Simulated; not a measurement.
# La2Al8Co2, r2SCAN: a self-consistent calculation at fixed positions

Program: an electronic-structure code (development build), plane waves with its own PAW datasets. The cell is strained, with displaced atoms. It was generated, and needn't be a real material.

## Input

Lengths are in Å, energies in eV and positions fractional. Keys for the starting density, mixing and convergence are left out.

```yaml
crystal:
  lattice:
    - [7.771575, 0.004309, 0.023873]
    - [0.002284, 4.032438, -0.043898]
    - [0.021771, -0.075526, 7.136502]
  atoms:
    - { symbol: La, position: [0.262939, 0.05897, 0.352704] }
    - { symbol: La, position: [0.757737, 0.026228, 0.654723] }
    - { symbol: Al, position: [0.024722, 0.92858, 0.025782] }
    - { symbol: Al, position: [0.496758, 0.988692, 0.991715] }
    - { symbol: Al, position: [0.275584, 0.429945, 0.025668] }
    - { symbol: Al, position: [0.719888, 0.517706, 0.00295] }
    - { symbol: Co, position: [0.266769, 0.009539, 0.856576] }
    - { symbol: Co, position: [0.7613, 0.012325, 0.196488] }
    - { symbol: Al, position: [0.073115, 0.417239, 0.719298] }
    - { symbol: Al, position: [0.45579, 0.391572, 0.747727] }
    - { symbol: Al, position: [0.580508, 0.563432, 0.32409] }
    - { symbol: Al, position: [0.966191, 0.488327, 0.277157] }
kpoints:
  mp_grid: { grid: [3, 5, 3], shift: [0.0, 0.5, 0.5] }
magnetization:
  spin_polarized: false
scf:
  occupations: { method: gaussian, width: 0.049 }
  lower_state_search: "off"
hamiltonian:
  pseudopotentials: { kind: paw }
  xc: r2scan
basis:
  ecutwfc: 500
```

## Result

- Free energy: -27117.3255 eV per cell, -2259.7771 eV per atom (its zero depends on the PAW datasets)
- Energy extrapolated to zero smearing: -27117.3209 eV per cell
- Valence electrons: 80
- k-points at the start of the run: 23
- Spin: not polarised

Electrons near each atom are the smooth valence density's integral over a sphere (radii in Å: La 1.40, Al 1.40, Co 1.39). The spheres may overlap, only waves up to 11 Å⁻¹ are summed, and the values aren't ionic charges.

| Atom | Electrons |
|---|---|
| La 1 | 8.31 |
| La 2 | 8.28 |
| Al 3 | 2.38 |
| Al 4 | 2.86 |
| Al 5 | 2.81 |
| Al 6 | 2.36 |
| Co 7 | 17.44 |
| Co 8 | 16.90 |
| Al 9 | 2.03 |
| Al 10 | 2.40 |
| Al 11 | 2.08 |
| Al 12 | 2.14 |

Long-wave Fourier components of the smooth valence density, as the integral over the cell of the density times exp(-iG·r), in electrons:

| h k l | d, Å | Re | Im |
|---|---|---|---|
| 1 0 0 | 7.771 | -1.65 | -0.42 |
| 0 0 1 | 7.135 | 12.1 | -2.77 |
| 1 0 1 | 5.272 | 15.2 | -7.11 |
| 1 0 -1 | 5.240 | -17.3 | -2.46 |
| 0 1 0 | 4.032 | 35.9 | -6.05 |
| 2 0 0 | 3.886 | -36.0 | 5.31 |
| 1 1 0 | 3.581 | -2.43 | 0.29 |
| 1 -1 0 | 3.577 | 1.19 | -0.29 |
| 0 0 2 | 3.568 | -16.9 | 5.21 |
| 0 1 -1 | 3.543 | 7.82 | 2.34 |
| 0 1 1 | 3.478 | 8.20 | -0.81 |
| 2 0 1 | 3.421 | -7.78 | 4.05 |
| 2 0 -1 | 3.404 | -7.20 | -0.44 |
| 1 0 2 | 3.250 | 28.0 | -11.0 |

This state isn't known to be the ground state. Spin polarisation was switched off, and a magnetic state may lie much lower.
